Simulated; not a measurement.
# KAg2PS4, PBE: a self-consistent calculation at fixed positions

Program: an electronic-structure code (development build), plane waves with its own PAW datasets. The cell is a slab in vacuum. It was generated, and needn't be a real material.

## Input

Lengths are in Å, energies in eV and positions fractional. Keys for the starting density, mixing and convergence are left out.

```yaml
crystal:
  lattice:
    - [6.341432, 0.0, 0.0]
    - [2.685552, 5.40043, 0.0]
    - [0.0, 0.0, 15.771174]
  atoms:
    - { symbol: K, position: [0.48409, 0.445081, 0.030352] }
    - { symbol: Ag, position: [0.102165, 0.083893, 0.116781] }
    - { symbol: Ag, position: [0.377556, 0.390523, 0.270941] }
    - { symbol: P, position: [0.80166, 0.736173, 0.197993] }
    - { symbol: S, position: [0.117674, 0.723759, 0.170734] }
    - { symbol: S, position: [0.766566, 0.415485, 0.216334] }
    - { symbol: S, position: [0.607955, 0.908161, 0.309709] }
    - { symbol: S, position: [0.54946, 0.919035, 0.103472] }
kpoints:
  mp_grid: { grid: [3, 4, 1], shift: [0.0, 0.5, 0.0] }
magnetization:
  spin_polarized: false
scf:
  occupations: { method: fermi_dirac }
  lower_state_search: "off"
hamiltonian:
  pseudopotentials: { kind: paw }
  xc: pbe
basis:
  ecutwfc: 420
```

## Result

- Free energy: -21084.0612 eV per cell, -2635.5077 eV per atom (its zero depends on the PAW datasets)
- Energy extrapolated to zero smearing: -21084.0593 eV per cell
- Valence electrons: 76
- k-points at the start of the run: 6
- Spin: not polarised

Electrons near each atom are the smooth valence density's integral over a sphere (radii in Å: K 1.40, Ag 1.40, P 1.39, S 1.32). The spheres may overlap, only waves up to 11 Å⁻¹ are summed, and the values aren't ionic charges.

| Atom | Electrons |
|---|---|
| K 1 | 7.81 |
| Ag 2 | 18.06 |
| Ag 3 | 17.90 |
| P 4 | 5.40 |
| S 5 | 5.61 |
| S 6 | 5.39 |
| S 7 | 5.28 |
| S 8 | 5.42 |

Long-wave Fourier components of the smooth valence density, as its integral over the cell times exp(-iG·r), in electrons:

| h k l | d, Å | Re | Im |
|---|---|---|---|
| 0 0 1 | 15.771 | 27.9 | -57.2 |
| 0 0 2 | 7.886 | -21.5 | -26.9 |
| 1 0 0 | 5.678 | -9.05 | -12.7 |
| 0 1 0 | 5.400 | -2.07 | -10.5 |
| 1 0 1 | 5.342 | -5.38 | -0.06 |
| 1 0 -1 | 5.342 | 13.7 | -11.7 |
| 0 0 3 | 5.257 | -5.08 | 1.40 |
| 1 1 0 | 5.251 | 6.44 | 4.18 |
| 0 1 1 | 5.109 | -1.52 | -0.37 |
| 0 1 -1 | 5.109 | 13.9 | -6.43 |
| 1 1 1 | 4.982 | 15.5 | -11.2 |
| 1 1 -1 | 4.982 | 2.73 | -8.54 |
| 1 0 2 | 4.608 | -1.86 | -11.7 |
| 1 0 -2 | 4.608 | 10.8 | 17.5 |

This state isn't known to be the ground state.
